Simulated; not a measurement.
# Ho4Bi4Te4, r2SCAN +U: a self-consistent calculation at fixed positions

Program: an electronic-structure code (development build), plane waves with its own PAW datasets. The cell is a known structure type with other elements put in, then strained and with its atoms displaced. It was generated, and needn't be a real material.

## Input

Lengths are in Å, energies in eV and positions fractional. Keys for the starting density, mixing and convergence are left out.

```yaml
crystal:
  lattice:
    - [7.950011, 0.08491, 0.259949]
    - [0.045212, 4.284842, 0.047156]
    - [0.341666, 0.1164, 10.148244]
  atoms:
    - { symbol: Ho, position: [0.239988, 0.268836, 0.337103] }
    - { symbol: Ho, position: [0.258229, 0.770272, 0.846056] }
    - { symbol: Ho, position: [0.704771, 0.241281, 0.174407] }
    - { symbol: Ho, position: [0.778839, 0.765193, 0.643624] }
    - { symbol: Bi, position: [0.083739, 0.236748, 0.032363] }
    - { symbol: Bi, position: [0.417032, 0.764627, 0.536392] }
    - { symbol: Bi, position: [0.572134, 0.250478, 0.455748] }
    - { symbol: Bi, position: [0.902041, 0.796014, 0.953892] }
    - { symbol: Te, position: [0.105113, 0.230406, 0.641297] }
    - { symbol: Te, position: [0.405685, 0.721281, 0.15912] }
    - { symbol: Te, position: [0.608869, 0.287638, 0.850261] }
    - { symbol: Te, position: [0.913379, 0.738043, 0.352688] }
kpoints:
  mp_grid: { grid: [3, 4, 2], shift: [0.0, 0.5, 0.5] }
magnetization:
  spin_polarized: false
scf:
  occupations: { method: methfessel_paxton, width: 0.2913 }
hamiltonian:
  pseudopotentials: { kind: paw }
  xc: r2scan
  hubbard:
    projectors: all-electron-ortho-atomic
    sites: [{ species: Te, l: p, u_eff: 6.04 }]
basis:
  ecutwfc: 500
```

## Result

- Free energy: -122930.9863 eV per cell, -10244.2489 eV per atom (its zero depends on the PAW datasets)
- Energy extrapolated to zero smearing: -122930.8133 eV per cell
- Valence electrons: 208
- k-points at the start of the run: 12
- Spin: not polarised

Electrons near each atom are the smooth valence density's integral over a sphere (radii in Å: Ho 1.40, Bi 1.40, Te 1.40). The spheres may overlap, only waves up to 11 Å⁻¹ are summed, and the values aren't ionic charges.

| Atom | Electrons |
|---|---|
| Ho 1 | 18.83 |
| Ho 2 | 18.82 |
| Ho 3 | 18.79 |
| Ho 4 | 18.76 |
| Bi 5 | 13.14 |
| Bi 6 | 13.20 |
| Bi 7 | 13.29 |
| Bi 8 | 13.09 |
| Te 9 | 14.34 |
| Te 10 | 14.39 |
| Te 11 | 14.30 |
| Te 12 | 14.34 |

Eigenvalues of the Hubbard occupation matrices (for one spin):

- Te 9 5p: 0.79 0.80 0.82
- Te 10 5p: 0.78 0.80 0.82
- Te 11 5p: 0.77 0.81 0.83
- Te 12 5p: 0.79 0.80 0.83

Long-wave Fourier components of the smooth valence density, as its integral over the cell times exp(-iG·r), in electrons:

| h k l | d, Å | Re | Im |
|---|---|---|---|
| 0 0 1 | 10.130 | -3.81 | -3.06 |
| 1 0 0 | 7.936 | -2.23 | -1.16 |
| 1 0 1 | 6.457 | 9.10 | 6.46 |
| 1 0 -1 | 6.056 | 10.2 | -7.13 |
| 0 0 2 | 5.065 | -3.34 | 3.81 |
| 1 0 2 | 4.403 | 24.4 | 2.06 |
| 0 1 0 | 4.283 | 3.01 | -0.36 |
| 1 0 -2 | 4.147 | -17.4 | -1.80 |
| 0 1 1 | 3.976 | -24.2 | 5.21 |
| 2 0 0 | 3.968 | -24.5 | -3.40 |
| 0 1 -1 | 3.915 | 26.4 | -6.56 |
| 1 1 0 | 3.801 | 5.12 | 6.08 |
| 2 0 1 | 3.780 | 9.91 | -9.28 |
| 1 -1 0 | 3.738 | 7.18 | -3.99 |

This state isn't known to be the ground state.
